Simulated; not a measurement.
# HgS4Cd, PBE: a self-consistent calculation at fixed positions

Program: an electronic-structure code (development build), plane waves with its own PAW datasets. The cell is strained, with displaced atoms. It was generated, and needn't be a real material.

## Input

Lengths are in Å, energies in eV and positions fractional. Keys for the starting density, mixing and convergence are left out.

```yaml
crystal:
  lattice:
    - [-0.012445, -0.031222, 4.387697]
    - [5.841542, -5.866652, 2.218741]
    - [5.974134, 5.986799, -2.251735]
  atoms:
    - { symbol: Hg, position: [0.082546, 0.003836, 0.996602] }
    - { symbol: S, position: [0.461903, 0.020171, 0.246498] }
    - { symbol: S, position: [0.516667, 0.297432, 0.988957] }
    - { symbol: S, position: [0.186237, 0.94938, 0.667318] }
    - { symbol: S, position: [0.794766, 0.735728, 0.96928] }
    - { symbol: Cd, position: [0.806174, 0.496903, 0.486879] }
kpoints:
  mp_grid: { grid: [5, 2, 2], shift: [0.0, 0.0, 0.0] }
magnetization:
  spin_polarized: false
scf:
  occupations: { method: fermi_dirac }
  lower_state_search: "off"
hamiltonian:
  pseudopotentials: { kind: paw }
  xc: pbe
basis:
  ecutwfc: 420
```

## Result

- Free energy: -25667.0319 eV per cell, -4277.8386 eV per atom (its zero depends on the PAW datasets)
- Energy extrapolated to zero smearing: -25666.7320 eV per cell
- Valence electrons: 64
- k-points at the start of the run: 12
- Spin: not polarised

Electrons near each atom are the smooth valence density's integral over a sphere (radii in Å: Hg 1.40, S 1.32, Cd 1.40). The spheres may overlap, only waves up to 11 Å⁻¹ are summed, and the values aren't ionic charges.

| Atom | Electrons |
|---|---|
| Hg 1 | 18.41 |
| S 2 | 4.93 |
| S 3 | 4.77 |
| S 4 | 4.76 |
| S 5 | 4.77 |
| Cd 6 | 18.48 |

Long-wave Fourier components of the smooth valence density, as its integral over the cell times exp(-iG·r), in electrons:

| h k l | d, Å | Re | Im |
|---|---|---|---|
| 0 0 1 | 8.442 | 8.11 | -0.43 |
| 0 1 0 | 8.272 | 8.29 | 0.40 |
| 0 1 -1 | 5.910 | 33.5 | -1.61 |
| 0 1 1 | 5.907 | 28.3 | 0.09 |
| 0 0 2 | 4.221 | 32.7 | 1.69 |
| 0 2 0 | 4.136 | 30.9 | 2.66 |
| 1 1 -1 | 4.132 | 14.2 | 6.65 |
| 1 0 -1 | 4.120 | 1.41 | -21.4 |
| 1 1 0 | 4.106 | 4.32 | -21.9 |
| 1 0 0 | 4.094 | 13.8 | 6.92 |
| 0 1 -2 | 3.760 | -7.12 | 4.35 |
| 0 1 2 | 3.759 | -6.80 | -5.94 |
| 0 2 -1 | 3.715 | -5.54 | 1.76 |
| 0 2 1 | 3.713 | -10.5 | -3.72 |

This state isn't known to be the ground state.
